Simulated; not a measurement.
# Se8Hg2Y4, PBE: a self-consistent calculation at fixed positions

Program: an electronic-structure code (development build), plane waves with its own PAW datasets. The cell is a slab in vacuum. It was generated, and needn't be a real material.

## Input

Lengths are in Å, energies in eV and positions fractional. Keys for the starting density, mixing and convergence are left out.

```yaml
crystal:
  lattice:
    - [5.841952, 0.0, 0.0]
    - [2.680949, -6.657428, 0.0]
    - [0.0, 0.0, 25.42401301]
  atoms:
    - { symbol: Se, position: [0.306293, 0.991044, 0.426459] }
    - { symbol: Se, position: [0.049037, 0.357218, 0.64632755] }
    - { symbol: Se, position: [0.533602, 0.422734, 0.3625843] }
    - { symbol: Se, position: [0.309841, 0.778863, 0.57026925] }
    - { symbol: Se, position: [0.922417, 0.759349, 0.31632104] }
    - { symbol: Se, position: [0.702035, 0.123883, 0.52503972] }
    - { symbol: Se, position: [0.016855, 0.605174, 0.4824042] }
    - { symbol: Se, position: [0.762626, 0.01929, 0.68367896] }
    - { symbol: Hg, position: [0.965329, 0.104906, 0.34373804] }
    - { symbol: Hg, position: [0.78696, 0.461397, 0.55832174] }
    - { symbol: "Y", position: [0.689456, 0.657671, 0.41223997] }
    - { symbol: "Y", position: [0.485973, 0.057799, 0.60505942] }
    - { symbol: "Y", position: [0.384515, 0.304013, 0.44749561] }
    - { symbol: "Y", position: [0.187757, 0.669991, 0.65263943] }
kpoints:
  mp_grid: { grid: [4, 3, 1], shift: [0.0, 0.5, 0.0] }
magnetization:
  spin_polarized: false
scf:
  occupations: { method: fermi_dirac }
hamiltonian:
  pseudopotentials: { kind: paw }
  xc: pbe
basis:
  ecutwfc: 420
```

## Result

- Free energy: -86785.6543 eV per cell, -6198.9753 eV per atom (its zero depends on the PAW datasets)
- Energy extrapolated to zero smearing: -86785.6310 eV per cell
- Valence electrons: 212
- k-points at the start of the run: 7
- Spin: not polarised

Electrons near each atom are the smooth valence density's integral over a sphere (radii in Å: Se 1.40, Hg 1.40, Y 1.40). The spheres may overlap, only waves up to 11 Å⁻¹ are summed, and the values aren't ionic charges.

| Atom | Electrons |
|---|---|
| Se 1 | 15.18 |
| Se 2 | 15.07 |
| Se 3 | 15.15 |
| Se 4 | 15.17 |
| Se 5 | 14.81 |
| Se 6 | 15.14 |
| Se 7 | 15.19 |
| Se 8 | 15.05 |
| Hg 9 | 18.45 |
| Hg 10 | 18.50 |
| Y 11 | 9.05 |
| Y 12 | 9.05 |
| Y 13 | 9.13 |
| Y 14 | 8.95 |

Long-wave Fourier components of the smooth valence density, as its integral over the cell times exp(-iG·r), in electrons:

| h k l | d, Å | Re | Im |
|---|---|---|---|
| 0 0 1 | 25.424 | -157 | -2.16 |
| 0 0 2 | 12.712 | 40.7 | 0.13 |
| 0 0 3 | 8.475 | 39.9 | 6.24 |
| 0 1 0 | 6.657 | 2.74 | -3.06 |
| 0 1 1 | 6.440 | 9.64 | 3.40 |
| 0 1 -1 | 6.440 | -0.71 | 3.30 |
| 0 0 4 | 6.356 | -39.5 | -12.7 |
| 0 1 2 | 5.898 | -17.1 | 2.51 |
| 0 1 -2 | 5.898 | -14.5 | -5.55 |
| 1 0 0 | 5.419 | 19.2 | 19.2 |
| 1 0 1 | 5.300 | -3.16 | -12.1 |
| 1 0 -1 | 5.300 | -7.17 | -7.18 |
| 1 1 0 | 5.277 | 7.54 | 9.41 |
| 0 1 3 | 5.235 | 7.73 | -13.3 |

This state isn't known to be the ground state.
